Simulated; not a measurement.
# Ti4Y2O10, PBE: a self-consistent calculation at fixed positions

Program: an electronic-structure code (development build), plane waves with its own PAW datasets. The cell is a known structure type with other elements put in, then strained and with its atoms displaced. It was generated, and needn't be a real material.

## Input

Lengths are in Å, energies in eV and positions fractional. Keys for the starting density, mixing and convergence are left out.

```yaml
crystal:
  lattice:
    - [-0.03805, 5.292827, -0.017825]
    - [5.269238, -2.684447, -0.039243]
    - [2.780768, 0.003595, -7.01764]
  atoms:
    - { symbol: Ti, position: [0.64049, 0.258925, 0.771999] }
    - { symbol: Ti, position: [0.362754, 0.7307, 0.710526] }
    - { symbol: Ti, position: [0.373144, 0.722131, 0.219347] }
    - { symbol: Ti, position: [0.62277, 0.259777, 0.276646] }
    - { symbol: "Y", position: [0.018313, 0.010823, 0.003058] }
    - { symbol: "Y", position: [0.997813, 0.991652, 0.516253] }
    - { symbol: O, position: [0.021865, 0.375889, 0.350588] }
    - { symbol: O, position: [0.632225, 0.633397, 0.157445] }
    - { symbol: O, position: [0.981023, 0.619447, 0.653003] }
    - { symbol: O, position: [0.342681, 0.367691, 0.846093] }
    - { symbol: O, position: [0.272994, 0.856695, 0.93581] }
    - { symbol: O, position: [0.450275, 0.164808, 0.549243] }
    - { symbol: O, position: [0.728786, 0.160037, 0.063532] }
    - { symbol: O, position: [0.586746, 0.859171, 0.429395] }
    - { symbol: O, position: [0.829311, 0.998277, 0.760154] }
    - { symbol: O, position: [0.18479, 0.987193, 0.255432] }
kpoints:
  mp_grid: { grid: [4, 4, 3], shift: [0.0, 0.0, 0.0] }
magnetization:
  spin_polarized: false
scf:
  occupations: { method: fermi_dirac }
  lower_state_search: "off"
hamiltonian:
  pseudopotentials: { kind: paw }
  xc: pbe
basis:
  ecutwfc: 420
```

## Result

- Free energy: -23391.9225 eV per cell, -1461.9952 eV per atom (its zero depends on the PAW datasets)
- Energy extrapolated to zero smearing: -23391.7653 eV per cell
- Valence electrons: 130
- k-points at the start of the run: 26
- Spin: not polarised

Electrons near each atom are the smooth valence density's integral over a sphere (radii in Å: Ti 1.40, Y 1.40, O 0.95). The spheres may overlap, only waves up to 11 Å⁻¹ are summed, and the values aren't ionic charges.

| Atom | Electrons |
|---|---|
| Ti 1 | 11.18 |
| Ti 2 | 11.20 |
| Ti 3 | 11.56 |
| Ti 4 | 11.21 |
| Y 5 | 9.79 |
| Y 6 | 9.58 |
| O 7 | 5.73 |
| O 8 | 5.79 |
| O 9 | 5.79 |
| O 10 | 5.77 |
| O 11 | 5.71 |
| O 12 | 5.73 |
| O 13 | 5.70 |
| O 14 | 5.72 |
| O 15 | 5.76 |
| O 16 | 5.74 |

Long-wave Fourier components of the smooth valence density, as its integral over the cell times exp(-iG·r), in electrons:

| h k l | d, Å | Re | Im |
|---|---|---|---|
| 0 0 1 | 6.992 | -0.97 | -0.01 |
| 0 1 1 | 4.965 | 1.49 | -0.17 |
| 0 1 0 | 4.863 | 20.3 | -0.71 |
| 1 -1 0 | 4.680 | -12.3 | 0.71 |
| 1 0 0 | 4.618 | -12.0 | -0.53 |
| 1 -1 -1 | 4.249 | 1.46 | 0.89 |
| 1 0 1 | 4.230 | -0.03 | 1.89 |
| 1 -1 1 | 3.608 | 5.47 | 0.25 |
| 1 0 -1 | 3.562 | -3.06 | -4.12 |
| 0 1 2 | 3.541 | 32.0 | 0.20 |
| 0 0 2 | 3.496 | -20.0 | -1.32 |
| 0 1 -1 | 3.432 | 0.01 | -1.05 |
| 1 0 2 | 3.074 | 20.9 | -0.17 |
| 1 -1 -2 | 3.071 | 19.3 | -1.93 |

This state isn't known to be the ground state.
